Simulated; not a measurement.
# Pr2V4, PBE +U: a self-consistent calculation at fixed positions

Program: an electronic-structure code (development build), plane waves with its own PAW datasets. The cell is a known structure type with other elements put in, then strained and with its atoms displaced. It was generated, and needn't be a real material.

## Input

Lengths are in Å, energies in eV and positions fractional. Keys for the starting density, mixing and convergence are left out.

```yaml
crystal:
  lattice:
    - [0.146038, 4.117993, 3.896694]
    - [3.903623, 0.041681, 4.001051]
    - [3.84487, 4.163597, 0.100434]
  atoms:
    - { symbol: Pr, position: [0.007687, 0.996159, 0.980861], spin: 2.0 }
    - { symbol: Pr, position: [0.273869, 0.250851, 0.208754], spin: -2.0 }
    - { symbol: V, position: [0.619419, 0.607296, 0.630143], spin: 2.0 }
    - { symbol: V, position: [0.122076, 0.605283, 0.627616], spin: -2.0 }
    - { symbol: V, position: [0.623125, 0.623213, 0.125512], spin: 2.0 }
    - { symbol: V, position: [0.63882, 0.119312, 0.604129], spin: -2.0 }
kpoints:
  mp_grid: { grid: [4, 4, 4], shift: [0.0, 0.0, 0.0] }
magnetization:
  spin_polarized: true
scf:
  occupations: { method: fermi_dirac, width: 0.0109 }
hamiltonian:
  pseudopotentials: { kind: paw }
  xc: pbe
  hubbard:
    projectors: all-electron-ortho-atomic
    sites:
      - { species: Pr, l: f, u: 6.16, j: 0.97 }
      - { species: V, l: d, u: 4.57, j: 0.5 }
basis:
  ecutwfc: 420
```

## Result

- Free energy: -25503.6359 eV per cell, -4250.6060 eV per atom (its zero depends on the PAW datasets)
- Energy extrapolated to zero smearing: -25503.6351 eV per cell
- Valence electrons: 78
- k-points at the start of the run: 36
- Spin: collinear
- Total spin moment of the cell: about 0.0 μB

Electrons near each atom are the smooth valence density's integral over a sphere (radii in Å: Pr 1.40, V 1.40). The spheres may overlap, only waves up to 11 Å⁻¹ are summed, and the values aren't ionic charges. The spin moments are the program's own, from other spheres that don't overlap.

| Atom | Electrons | Spin moment, μB |
|---|---|---|
| Pr 1 | 10.56 | 0.01 |
| Pr 2 | 10.57 | 0.03 |
| V 3 | 12.17 | 2.93 |
| V 4 | 12.17 | -2.75 |
| V 5 | 12.16 | 2.70 |
| V 6 | 12.17 | -2.92 |

Long-wave Fourier components of the smooth valence density, as its integral over the cell times exp(-iG·r), in electrons:

| h k l | d, Å | Re | Im |
|---|---|---|---|
| 1 1 1 | 4.657 | -6.28 | -6.18 |
| 0 1 0 | 4.593 | -7.73 | 4.72 |
| 0 0 1 | 4.490 | -4.65 | 6.88 |
| 1 0 0 | 4.423 | -7.08 | 6.34 |
| 1 0 1 | 4.119 | 0.39 | -0.30 |
| 1 1 0 | 3.894 | 0.87 | 1.01 |
| 0 1 1 | 3.797 | 0.27 | -0.84 |
| 0 1 -1 | 2.833 | 9.90 | 1.11 |
| 2 1 1 | 2.827 | 10.3 | -2.14 |
| 1 1 2 | 2.823 | 9.43 | 4.64 |
| 1 2 1 | 2.794 | 10.0 | 0.62 |
| 1 -1 0 | 2.761 | 9.70 | 0.14 |
| 1 0 -1 | 2.649 | 8.62 | -4.06 |
| 2 1 2 | 2.479 | 15.8 | -12.7 |

This state isn't known to be the ground state. An open f shell has many self-consistent states, and a run often ends in a higher one.
